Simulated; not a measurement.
# F12K2Nb2, r2SCAN: a self-consistent calculation at fixed positions

Program: an electronic-structure code (development build), plane waves with its own PAW datasets. The cell is strained, with displaced atoms. It was generated, and needn't be a real material.

## Input

Lengths are in Å, energies in eV and positions fractional. Keys for the starting density, mixing and convergence are left out.

```yaml
crystal:
  lattice:
    - [5.244934, 0.0523, -0.032496]
    - [0.0523, 5.158387, -0.001762]
    - [-0.063048, -0.003418, 9.756639]
  atoms:
    - { symbol: F, position: [0.231854, 0.161099, 0.111568] }
    - { symbol: F, position: [0.151181, 0.682687, 0.890668] }
    - { symbol: F, position: [0.736099, 0.866744, 0.117895] }
    - { symbol: F, position: [0.887633, 0.280017, 0.891833] }
    - { symbol: F, position: [0.675913, 0.088674, 0.592485] }
    - { symbol: F, position: [0.852197, 0.676775, 0.396181] }
    - { symbol: F, position: [0.278061, 0.829974, 0.600988] }
    - { symbol: F, position: [0.151772, 0.296301, 0.37311] }
    - { symbol: F, position: [0.25986, 0.704883, 0.259458] }
    - { symbol: F, position: [0.693639, 0.725787, 0.757362] }
    - { symbol: F, position: [0.72531, 0.347719, 0.254251] }
    - { symbol: F, position: [0.25836, 0.312834, 0.771363] }
    - { symbol: K, position: [0.503539, 0.508708, 0.001888] }
    - { symbol: K, position: [0.491248, 0.460768, 0.49041] }
    - { symbol: Nb, position: [0.028428, 0.005204, 0.267035] }
    - { symbol: Nb, position: [0.955349, 0.004292, 0.742852] }
kpoints:
  mp_grid: { grid: [4, 4, 2], shift: [0.5, 0.5, 0.0] }
magnetization:
  spin_polarized: false
scf:
  occupations: { method: gaussian, width: 0.0173 }
  lower_state_search: "off"
hamiltonian:
  pseudopotentials: { kind: paw }
  xc: r2scan
basis:
  ecutwfc: 500
```

## Result

- Free energy: -21937.5258 eV per cell, -1371.0954 eV per atom (its zero depends on the PAW datasets)
- Energy extrapolated to zero smearing: -21937.5258 eV per cell
- Valence electrons: 128
- k-points at the start of the run: 16
- Spin: not polarised

Electrons near each atom are the smooth valence density's integral over a sphere (radii in Å: F 0.96, K 1.40, Nb 1.40). The spheres may overlap, only waves up to 11 Å⁻¹ are summed, and the values aren't ionic charges.

| Atom | Electrons |
|---|---|
| F 1 | 6.66 |
| F 2 | 6.62 |
| F 3 | 6.63 |
| F 4 | 6.64 |
| F 5 | 6.66 |
| F 6 | 6.64 |
| F 7 | 6.62 |
| F 8 | 6.72 |
| F 9 | 6.69 |
| F 10 | 6.66 |
| F 11 | 6.64 |
| F 12 | 6.63 |
| K 13 | 7.89 |
| K 14 | 7.95 |
| Nb 15 | 10.97 |
| Nb 16 | 10.67 |

Long-wave Fourier components of the smooth valence density, as its integral over the cell times exp(-iG·r), in electrons:

| h k l | d, Å | Re | Im |
|---|---|---|---|
| 0 0 1 | 9.756 | -1.60 | -2.28 |
| 1 0 0 | 5.244 | 12.9 | -1.45 |
| 0 1 0 | 5.158 | 3.72 | 0.29 |
| 0 0 2 | 4.878 | -19.7 | 5.59 |
| 1 0 -1 | 4.643 | 5.65 | 1.88 |
| 1 0 1 | 4.595 | 0.53 | -3.64 |
| 0 1 -1 | 4.561 | -0.18 | -4.64 |
| 0 1 1 | 4.559 | -4.50 | 1.23 |
| 1 1 0 | 3.715 | 17.4 | 1.31 |
| 1 -1 0 | 3.641 | 22.6 | 6.06 |
| 1 0 -2 | 3.594 | -23.9 | -17.7 |
| 1 0 2 | 3.549 | -18.6 | 18.4 |
| 0 1 -2 | 3.545 | -18.7 | 22.2 |
| 0 1 2 | 3.543 | -12.5 | -23.4 |

This state isn't known to be the ground state.
